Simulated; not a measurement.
# Cl6Ru2, r2SCAN: a self-consistent calculation at fixed positions

Program: an electronic-structure code (development build), plane waves with its own PAW datasets. The cell matches entry 1539543 of the Crystallography Open Database, at 0.985 times its volume per atom.

## Input

Lengths are in Å, energies in eV and positions fractional. Keys for the starting density, mixing and convergence are left out.

```yaml
crystal:
  lattice:
    - [6.09425811, 0.0, 0.0]
    - [-3.04712905, 5.27778672, 0.0]
    - [0.0, 0.0, 5.62462711]
  atoms:
    - { symbol: Cl, position: [0.31, 0.0, 0.25] }
    - { symbol: Cl, position: [0.31, 0.31, 0.75] }
    - { symbol: Cl, position: [0.0, 0.31, 0.25] }
    - { symbol: Cl, position: [0.69, 0.0, 0.75] }
    - { symbol: Cl, position: [0.69, 0.69, 0.25] }
    - { symbol: Cl, position: [0.0, 0.69, 0.75] }
    - { symbol: Ru, position: [0.0, 0.0, 0.0] }
    - { symbol: Ru, position: [0.0, 0.0, 0.5] }
kpoints:
  mp_grid: { grid: [4, 4, 3], shift: [0.0, 0.0, 0.0] }
magnetization:
  spin_polarized: false
scf:
  occupations: { method: fermi_dirac }
  lower_state_search: "off"
hamiltonian:
  pseudopotentials: { kind: paw }
  xc: r2scan
basis:
  ecutwfc: 500
```

## Result

- Free energy: -18288.6187 eV per cell, -2286.0773 eV per atom (its zero depends on the PAW datasets)
- Energy extrapolated to zero smearing: -18288.5145 eV per cell
- Valence electrons: 74
- k-points at the start of the run: 8
- Spin: not polarised

Electrons near each atom are the smooth valence density's integral over a sphere (radii in Å: Cl 1.28, Ru 1.40). The spheres may overlap, only waves up to 11 Å⁻¹ are summed, and the values aren't ionic charges.

| Atom | Electrons |
|---|---|
| Cl 1 | 6.27 |
| Cl 2 | 6.27 |
| Cl 3 | 6.27 |
| Cl 4 | 6.27 |
| Cl 5 | 6.27 |
| Cl 6 | 6.27 |
| Ru 7 | 15.29 |
| Ru 8 | 15.29 |

Long-wave Fourier components of the smooth valence density, as the integral over the cell of the density times exp(-iG·r), in electrons:

| h k l | d, Å | Re | Im |
|---|---|---|---|
| 0 1 0 | 5.278 | 29.4 | 0.00 |
| 1 0 0 | 5.278 | 29.4 | 0.00 |
| 1 -1 0 | 5.278 | 29.4 | 0.00 |
| 1 1 0 | 3.047 | 9.12 | 0.00 |
| 1 -2 0 | 3.047 | 9.12 | 0.00 |
| 2 -1 0 | 3.047 | 9.12 | 0.00 |
| 0 0 2 | 2.812 | -0.99 | 0.00 |
| 1 1 1 | 2.679 | -14.6 | 0.00 |
| 1 1 -1 | 2.679 | 14.6 | 0.00 |
| 1 -2 1 | 2.679 | -14.6 | 0.00 |
| 1 -2 -1 | 2.679 | 14.6 | 0.00 |
| 2 -1 1 | 2.679 | 14.6 | 0.00 |
| 2 -1 -1 | 2.679 | -14.6 | 0.00 |
| 0 2 0 | 2.639 | 13.9 | 0.00 |

This state isn't known to be the ground state.
